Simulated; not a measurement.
# Sb2Rb2Mn2, PBE: a self-consistent calculation at fixed positions

Program: an electronic-structure code (development build), plane waves with its own PAW datasets. The cell matches entry 1538916 of the Crystallography Open Database, at 1.048 times its volume per atom.

## Input

Lengths are in Å, energies in eV and positions fractional. Keys for the starting density, mixing and convergence are left out.

```yaml
crystal:
  lattice:
    - [4.806816, 0.0, 0.0]
    - [0.0, 4.806816, 0.0]
    - [0.0, 0.0, 8.596592]
  atoms:
    - { symbol: Sb, position: [0.0, 0.5, 0.178] }
    - { symbol: Sb, position: [0.5, 0.0, 0.822] }
    - { symbol: Rb, position: [0.0, 0.5, 0.646] }
    - { symbol: Rb, position: [0.5, 0.0, 0.354] }
    - { symbol: Mn, position: [0.0, 0.0, 0.0] }
    - { symbol: Mn, position: [0.5, 0.5, 0.0] }
kpoints:
  mp_grid: { grid: [4, 4, 2], shift: [0.5, 0.5, 0.5] }
magnetization:
  spin_polarized: false
scf:
  occupations: { method: fermi_dirac }
  lower_state_search: "off"
hamiltonian:
  pseudopotentials: { kind: paw }
  xc: pbe
basis:
  ecutwfc: 420
```

## Result

- Free energy: -27298.8835 eV per cell, -4549.8139 eV per atom (its zero depends on the PAW datasets)
- Energy extrapolated to zero smearing: -27298.6683 eV per cell
- Valence electrons: 78
- k-points at the start of the run: 3
- Spin: not polarised

Electrons near each atom are the smooth valence density's integral over a sphere (radii in Å: Sb 1.40, Rb 1.40, Mn 1.40). The spheres may overlap, only waves up to 11 Å⁻¹ are summed, and the values aren't ionic charges.

| Atom | Electrons |
|---|---|
| Sb 1 | 13.10 |
| Sb 2 | 13.10 |
| Rb 3 | 7.47 |
| Rb 4 | 7.47 |
| Mn 5 | 14.02 |
| Mn 6 | 14.02 |

Long-wave Fourier components of the smooth valence density, as its integral over the cell times exp(-iG·r), in electrons:

| h k l | d, Å | Re | Im |
|---|---|---|---|
| 0 0 1 | 8.597 | 31.2 | 0.00 |
| 0 0 2 | 4.298 | 7.31 | 0.00 |
| 0 1 1 | 4.196 | 0.00 | 11.0 |
| 0 1 -1 | 4.196 | 0.00 | -11.0 |
| 1 0 1 | 4.196 | 0.00 | -11.0 |
| 1 0 -1 | 4.196 | 0.00 | 11.0 |
| 1 1 0 | 3.399 | -7.02 | 0.00 |
| 1 -1 0 | 3.399 | -7.02 | 0.00 |
| 0 1 2 | 3.204 | 0.00 | 23.3 |
| 0 1 -2 | 3.204 | 0.00 | -23.3 |
| 1 0 2 | 3.204 | 0.00 | -23.3 |
| 1 0 -2 | 3.204 | 0.00 | 23.3 |
| 1 1 1 | 3.161 | 18.8 | 0.00 |
| 1 1 -1 | 3.161 | 18.8 | 0.00 |

This state isn't known to be the ground state.
